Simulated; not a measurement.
# Cu4Si2Mg2S8, r2SCAN: a self-consistent calculation at fixed positions

Program: an electronic-structure code (development build), plane waves with its own PAW datasets. The cell is a slab in vacuum. It was generated, and needn't be a real material.

## Input

Lengths are in Å, energies in eV and positions fractional. Keys for the starting density, mixing and convergence are left out.

```yaml
crystal:
  lattice:
    - [7.420495, 0.0, 0.0]
    - [0.028834, -8.916886, 0.0]
    - [0.0, 0.0, 14.97091]
  atoms:
    - { symbol: Cu, position: [0.229125, 0.243093, 0.227112] }
    - { symbol: Cu, position: [0.205103, 0.680472, 0.280868] }
    - { symbol: Cu, position: [0.723224, 0.214374, 0.227835] }
    - { symbol: Cu, position: [0.706533, 0.639353, 0.26428] }
    - { symbol: Si, position: [0.982094, 0.887767, 0.121583] }
    - { symbol: Si, position: [0.506947, 0.485505, 0.0788] }
    - { symbol: Mg, position: [0.009862, 0.466633, 0.067145] }
    - { symbol: Mg, position: [0.476601, 0.865283, 0.13387] }
    - { symbol: S, position: [0.272072, 0.044034, 0.107483] }
    - { symbol: S, position: [0.270523, 0.459024, 0.15237] }
    - { symbol: S, position: [0.762565, 0.014992, 0.103479] }
    - { symbol: S, position: [0.69128, 0.482822, 0.169268] }
    - { symbol: S, position: [0.009354, 0.715569, 0.022953] }
    - { symbol: S, position: [0.467889, 0.791511, 0.261156] }
    - { symbol: S, position: [0.987322, 0.781668, 0.254111] }
    - { symbol: S, position: [0.487196, 0.660813, 0.002788] }
kpoints:
  mp_grid: { grid: [3, 2, 1], shift: [0.0, 0.0, 0.0] }
magnetization:
  spin_polarized: false
scf:
  occupations: { method: methfessel_paxton, width: 0.1515 }
  lower_state_search: "off"
hamiltonian:
  pseudopotentials: { kind: paw }
  xc: r2scan
basis:
  ecutwfc: 500
```

## Result

- Free energy: -38902.4657 eV per cell, -2431.4041 eV per atom (its zero depends on the PAW datasets)
- Energy extrapolated to zero smearing: -38902.4704 eV per cell
- Valence electrons: 152
- k-points at the start of the run: 4
- Spin: not polarised

Electrons near each atom are the smooth valence density's integral over a sphere (radii in Å: Cu 1.40, Si 1.40, Mg 1.40, S 1.32). The spheres may overlap, only waves up to 11 Å⁻¹ are summed, and the values aren't ionic charges.

| Atom | Electrons |
|---|---|
| Cu 1 | 18.19 |
| Cu 2 | 18.98 |
| Cu 3 | 17.98 |
| Cu 4 | 18.83 |
| Si 5 | 3.80 |
| Si 6 | 4.42 |
| Mg 7 | 8.91 |
| Mg 8 | 9.57 |
| S 9 | 5.29 |
| S 10 | 5.55 |
| S 11 | 5.49 |
| S 12 | 5.85 |
| S 13 | 5.44 |
| S 14 | 5.60 |
| S 15 | 5.84 |
| S 16 | 5.49 |

Long-wave Fourier components of the smooth valence density, as its integral over the cell times exp(-iG·r), in electrons:

| h k l | d, Å | Re | Im |
|---|---|---|---|
| 0 0 1 | 14.971 | 47.9 | -119 |
| 0 1 0 | 8.917 | -19.6 | 18.9 |
| 0 1 1 | 7.661 | 5.55 | 14.8 |
| 0 1 -1 | 7.661 | -12.1 | -11.9 |
| 0 0 2 | 7.486 | -64.4 | -42.3 |
| 1 0 0 | 7.420 | -3.49 | -3.28 |
| 1 0 1 | 6.649 | -1.83 | 4.02 |
| 1 0 -1 | 6.649 | 1.29 | -5.19 |
| 0 1 2 | 5.733 | -7.88 | -2.40 |
| 0 1 -2 | 5.733 | 20.8 | 7.99 |
| 1 1 0 | 5.713 | -3.66 | -3.89 |
| 1 -1 0 | 5.695 | -7.57 | 3.08 |
| 1 1 1 | 5.338 | -10.4 | -0.97 |
| 1 1 -1 | 5.338 | -3.97 | -4.43 |

This state isn't known to be the ground state.
